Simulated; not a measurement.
# YBe2, a composed functional: a self-consistent calculation at fixed positions

Program: an electronic-structure code (development build), plane waves with its own PAW datasets. The cell is a known structure type with other elements put in, then strained and with its atoms displaced. It was generated, and needn't be a real material.

## Input

Lengths are in Å, energies in eV and positions fractional. Keys for the starting density, mixing and convergence are left out.

```yaml
crystal:
  lattice:
    - [3.521383, 0.020149, 0.068859]
    - [-1.743242, 3.128978, -0.024473]
    - [0.074432, 0.012427, 3.77166]
  atoms:
    - { symbol: "Y", position: [0.049419, 0.061092, 0.001209] }
    - { symbol: Be, position: [0.308797, 0.64551, 0.517092] }
    - { symbol: Be, position: [0.610574, 0.270785, 0.526169] }
kpoints:
  mp_grid: { grid: [6, 6, 5], shift: [0.0, 0.5, 0.5] }
magnetization:
  spin_polarized: false
scf:
  occupations: { method: fermi_dirac }
  lower_state_search: "off"
hamiltonian:
  pseudopotentials: { kind: paw }
  xc: { exchange: r2scan, correlation: pbe }
basis:
  ecutwfc: 500
```

## Result

- Free energy: -4044.9201 eV per cell, -1348.3067 eV per atom (its zero depends on the PAW datasets)
- Energy extrapolated to zero smearing: -4044.8803 eV per cell
- Valence electrons: 15
- k-points at the start of the run: 90
- Spin: not polarised

Electrons near each atom are the smooth valence density's integral over a sphere (radii in Å: Y 1.40, Be 1.31). The spheres may overlap, only waves up to 11 Å⁻¹ are summed, and the values aren't ionic charges.

| Atom | Electrons |
|---|---|
| Y 1 | 9.07 |
| Be 2 | 2.27 |
| Be 3 | 2.31 |

Long-wave Fourier components of the smooth valence density, as its integral over the cell times exp(-iG·r), in electrons:

| h k l | d, Å | Re | Im |
|---|---|---|---|
| 0 0 1 | 3.769 | 4.58 | 0.26 |
| 0 1 0 | 3.139 | 4.71 | -2.25 |
| 1 0 0 | 3.084 | 4.40 | -1.91 |
| 1 -1 0 | 3.055 | 4.68 | 0.41 |
| 1 0 1 | 2.432 | 4.09 | -1.16 |
| 0 1 1 | 2.419 | 3.87 | -1.43 |
| 1 -1 1 | 2.410 | 4.19 | 0.20 |
| 0 1 -1 | 2.405 | 3.83 | -1.28 |
| 1 0 -1 | 2.345 | 3.88 | -0.93 |
| 1 -1 -1 | 2.338 | 3.95 | 0.36 |
| 0 0 2 | 1.885 | 2.53 | -0.05 |
| 1 1 0 | 1.807 | 1.63 | -1.58 |
| 1 -2 0 | 1.790 | 1.83 | 1.06 |
| 2 -1 0 | 1.760 | 1.98 | -0.54 |

This state isn't known to be the ground state.
